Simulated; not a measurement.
# Ca4H4Br4, r2SCAN: a self-consistent calculation at fixed positions

Program: an electronic-structure code (development build), plane waves with its own PAW datasets. The cell is strained, with displaced atoms. It was generated, and needn't be a real material.

## Input

Lengths are in Å, energies in eV and positions fractional. Keys for the starting density, mixing and convergence are left out.

```yaml
crystal:
  lattice:
    - [7.819871, -0.045941, -0.117235]
    - [-0.02297, 4.040943, 0.061533]
    - [-0.120197, 0.126176, 7.837412]
  atoms:
    - { symbol: Ca, position: [0.004448, 0.498917, 0.142395] }
    - { symbol: Ca, position: [0.475754, 0.521067, 0.143021] }
    - { symbol: Ca, position: [0.282526, 0.963838, 0.840585] }
    - { symbol: Ca, position: [0.738744, 0.039922, 0.875474] }
    - { symbol: H, position: [0.984609, 0.004644, 0.99827] }
    - { symbol: H, position: [0.523703, 0.004107, 0.997931] }
    - { symbol: H, position: [0.23788, 0.533485, 0.979099] }
    - { symbol: H, position: [0.749788, 0.487774, 0.992192] }
    - { symbol: Br, position: [0.984796, 0.449801, 0.696231] }
    - { symbol: Br, position: [0.518145, 0.455498, 0.672409] }
    - { symbol: Br, position: [0.2651, 0.056061, 0.317414] }
    - { symbol: Br, position: [0.736848, 0.038065, 0.34218] }
kpoints:
  mp_grid: { grid: [3, 5, 3], shift: [0.5, 0.5, 0.0] }
magnetization:
  spin_polarized: false
scf:
  occupations: { method: fermi_dirac }
  lower_state_search: "off"
hamiltonian:
  pseudopotentials: { kind: paw }
  xc: r2scan
basis:
  ecutwfc: 500
```

## Result

- Free energy: -18538.6692 eV per cell, -1544.8891 eV per atom (its zero depends on the PAW datasets)
- Energy extrapolated to zero smearing: -18538.6692 eV per cell
- Valence electrons: 72
- k-points at the start of the run: 23
- Spin: not polarised

Electrons near each atom are the smooth valence density's integral over a sphere (radii in Å: Ca 1.40, H 0.66, Br 1.40). The spheres may overlap, only waves up to 11 Å⁻¹ are summed, and the values aren't ionic charges.

| Atom | Electrons |
|---|---|
| Ca 1 | 8.36 |
| Ca 2 | 8.39 |
| Ca 3 | 8.38 |
| Ca 4 | 8.55 |
| H 5 | 0.68 |
| H 6 | 0.72 |
| H 7 | 0.71 |
| H 8 | 0.70 |
| Br 9 | 6.12 |
| Br 10 | 6.14 |
| Br 11 | 6.14 |
| Br 12 | 6.09 |

Long-wave Fourier components of the smooth valence density, as its integral over the cell times exp(-iG·r), in electrons:

| h k l | d, Å | Re | Im |
|---|---|---|---|
| 0 0 1 | 7.832 | 15.2 | 0.59 |
| 1 0 0 | 7.817 | -3.25 | 0.28 |
| 1 0 -1 | 5.618 | 1.59 | 0.12 |
| 1 0 1 | 5.451 | -1.40 | -0.95 |
| 0 1 0 | 4.039 | -0.29 | -4.43 |
| 0 0 2 | 3.916 | -12.1 | 1.00 |
| 2 0 0 | 3.908 | 0.21 | 3.11 |
| 0 1 1 | 3.636 | -0.12 | 8.24 |
| 1 -1 0 | 3.604 | -5.70 | 1.83 |
| 1 1 0 | 3.573 | 0.72 | -0.12 |
| 0 1 -1 | 3.545 | -1.32 | -4.02 |
| 1 0 -2 | 3.544 | 2.02 | 5.13 |
| 2 0 -1 | 3.540 | 0.75 | 7.35 |
| 1 0 2 | 3.460 | -1.54 | 2.01 |

This state isn't known to be the ground state.
